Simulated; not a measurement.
# Mo6NaSe8, LDA: a self-consistent calculation at fixed positions

Program: an electronic-structure code (development build), plane waves with its own PAW datasets. The cell is strained, with displaced atoms. It was generated, and needn't be a real material.

## Input

Lengths are in Å, energies in eV and positions fractional. Keys for the starting density, mixing and convergence are left out.

```yaml
crystal:
  lattice:
    - [4.816821, 2.779277, 3.93065]
    - [-4.82059, 2.784854, 3.931322]
    - [0.002946, -5.565935, 3.932262]
  atoms:
    - { symbol: Mo, position: [0.418693, 0.553966, 0.23179] }
    - { symbol: Mo, position: [0.23964, 0.418379, 0.553553] }
    - { symbol: Mo, position: [0.566835, 0.240377, 0.407653] }
    - { symbol: Mo, position: [0.575217, 0.463348, 0.759705] }
    - { symbol: Mo, position: [0.783558, 0.594766, 0.437287] }
    - { symbol: Mo, position: [0.446411, 0.771753, 0.590709] }
    - { symbol: Na, position: [0.009161, 0.004223, 0.007069] }
    - { symbol: Se, position: [0.758721, 0.366062, 0.108053] }
    - { symbol: Se, position: [0.100269, 0.767545, 0.362254] }
    - { symbol: Se, position: [0.37834, 0.13297, 0.759341] }
    - { symbol: Se, position: [0.240683, 0.620224, 0.883912] }
    - { symbol: Se, position: [0.868405, 0.249399, 0.635534] }
    - { symbol: Se, position: [0.632868, 0.875084, 0.245481] }
    - { symbol: Se, position: [0.229414, 0.239165, 0.227336] }
    - { symbol: Se, position: [0.758849, 0.774109, 0.767596] }
kpoints:
  mp_grid: { grid: [3, 3, 3], shift: [0.0, 0.0, 0.0] }
magnetization:
  spin_polarized: false
scf:
  occupations: { method: fermi_dirac, width: 0.05 }
  lower_state_search: "off"
hamiltonian:
  pseudopotentials: { kind: paw }
  xc: lda
basis:
  ecutwfc: 420
```

## Result

- Free energy: -73597.5147 eV per cell, -4906.5010 eV per atom (its zero depends on the PAW datasets)
- Energy extrapolated to zero smearing: -73597.4702 eV per cell
- Valence electrons: 221
- k-points at the start of the run: 14
- Spin: not polarised

Electrons near each atom are the smooth valence density's integral over a sphere (radii in Å: Mo 1.40, Na 1.40, Se 1.40). The spheres may overlap, only waves up to 11 Å⁻¹ are summed, and the values aren't ionic charges.

| Atom | Electrons |
|---|---|
| Mo 1 | 12.74 |
| Mo 2 | 12.76 |
| Mo 3 | 12.74 |
| Mo 4 | 12.89 |
| Mo 5 | 12.76 |
| Mo 6 | 12.75 |
| Na 7 | 8.33 |
| Se 8 | 15.04 |
| Se 9 | 15.05 |
| Se 10 | 15.07 |
| Se 11 | 15.09 |
| Se 12 | 15.07 |
| Se 13 | 15.10 |
| Se 14 | 15.17 |
| Se 15 | 15.24 |

Long-wave Fourier components of the smooth valence density, as its integral over the cell times exp(-iG·r), in electrons:

| h k l | d, Å | Re | Im |
|---|---|---|---|
| 0 1 0 | 6.815 | -29.2 | 0.20 |
| 0 0 1 | 6.815 | -25.1 | -0.61 |
| 1 0 0 | 6.810 | -27.2 | 2.78 |
| 0 1 -1 | 4.822 | 8.07 | -0.70 |
| 1 -1 0 | 4.819 | 13.1 | 1.04 |
| 1 0 1 | 4.817 | 6.12 | -7.00 |
| 1 0 -1 | 4.817 | 9.51 | 1.73 |
| 0 1 1 | 4.816 | 6.39 | -3.39 |
| 1 1 0 | 4.816 | 5.04 | 3.15 |
| 1 -1 1 | 3.936 | 4.14 | 0.24 |
| 1 1 -1 | 3.934 | 7.78 | -1.79 |
| 1 -1 -1 | 3.933 | 10.1 | 3.38 |
| 1 1 1 | 3.931 | 17.6 | -1.74 |
| 0 2 0 | 3.408 | -35.5 | 3.05 |

This state isn't known to be the ground state.
